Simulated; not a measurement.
# Zn12As, PBE: a self-consistent calculation at fixed positions

Program: an electronic-structure code (development build), plane waves with its own PAW datasets. The cell is a known structure type with other elements put in, at an estimated volume. It was generated, and needn't be a real material.

## Input

Lengths are in Å, energies in eV and positions fractional. Keys for the starting density, mixing and convergence are left out.

```yaml
crystal:
  lattice:
    - [0.0, 0.0, 5.195293]
    - [4.454408, -4.454408, 2.597646]
    - [4.454408, 4.454408, -2.597646]
  atoms:
    - { symbol: Zn, position: [0.5, 0.0, 0.5] }
    - { symbol: Zn, position: [0.5, 0.5, 0.0] }
    - { symbol: Zn, position: [0.0, 0.0, 0.5] }
    - { symbol: Zn, position: [0.0, 0.5, 0.0] }
    - { symbol: As, position: [0.0, 0.0, 0.0] }
    - { symbol: Zn, position: [0.0, 0.361, 0.361] }
    - { symbol: Zn, position: [0.361, 0.639, 0.361] }
    - { symbol: Zn, position: [0.0, 0.639, 0.639] }
    - { symbol: Zn, position: [0.639, 0.361, 0.639] }
    - { symbol: Zn, position: [0.5, 0.777, 0.777] }
    - { symbol: Zn, position: [0.277, 0.223, 0.777] }
    - { symbol: Zn, position: [0.5, 0.223, 0.223] }
    - { symbol: Zn, position: [0.723, 0.777, 0.223] }
kpoints:
  mp_grid: { grid: [4, 3, 3], shift: [0.5, 0.5, 0.5] }
magnetization:
  spin_polarized: false
scf:
  occupations: { method: fermi_dirac }
  lower_state_search: "off"
hamiltonian:
  pseudopotentials: { kind: paw }
  xc: pbe
basis:
  ecutwfc: 420
```

## Result

- Free energy: -44682.9176 eV per cell, -3437.1475 eV per atom (its zero depends on the PAW datasets)
- Energy extrapolated to zero smearing: -44682.8373 eV per cell
- Valence electrons: 159
- k-points at the start of the run: 12
- Spin: not polarised

Electrons near each atom are the smooth valence density's integral over a sphere (radii in Å: Zn 1.40, As 1.40). The spheres may overlap, only waves up to 11 Å⁻¹ are summed, and the values aren't ionic charges.

| Atom | Electrons |
|---|---|
| Zn 1 | 11.41 |
| Zn 2 | 11.41 |
| Zn 3 | 11.41 |
| Zn 4 | 11.41 |
| As 5 | 13.54 |
| Zn 6 | 11.25 |
| Zn 7 | 11.24 |
| Zn 8 | 11.25 |
| Zn 9 | 11.24 |
| Zn 10 | 11.31 |
| Zn 11 | 11.31 |
| Zn 12 | 11.31 |
| Zn 13 | 11.31 |

Long-wave Fourier components of the smooth valence density, as its integral over the cell times exp(-iG·r), in electrons:

| h k l | d, Å | Re | Im |
|---|---|---|---|
| 0 0 1 | 6.300 | -7.19 | 0.00 |
| 0 1 0 | 6.300 | -7.19 | 0.00 |
| 1 0 -1 | 4.488 | -4.00 | 0.00 |
| 1 1 0 | 4.488 | -4.00 | 0.00 |
| 1 0 0 | 4.488 | -3.99 | 0.00 |
| 1 1 -1 | 4.488 | -4.00 | 0.00 |
| 0 1 1 | 4.454 | -10.1 | 0.00 |
| 0 1 -1 | 4.454 | -10.1 | 0.00 |
| 1 0 1 | 3.162 | 9.57 | 0.00 |
| 1 0 -2 | 3.162 | 9.59 | 0.00 |
| 1 1 1 | 3.162 | 9.58 | 0.00 |
| 1 2 0 | 3.162 | 9.59 | 0.00 |
| 1 -1 0 | 3.162 | 9.57 | 0.00 |
| 1 -1 -1 | 3.162 | 9.58 | 0.00 |

This state isn't known to be the ground state.
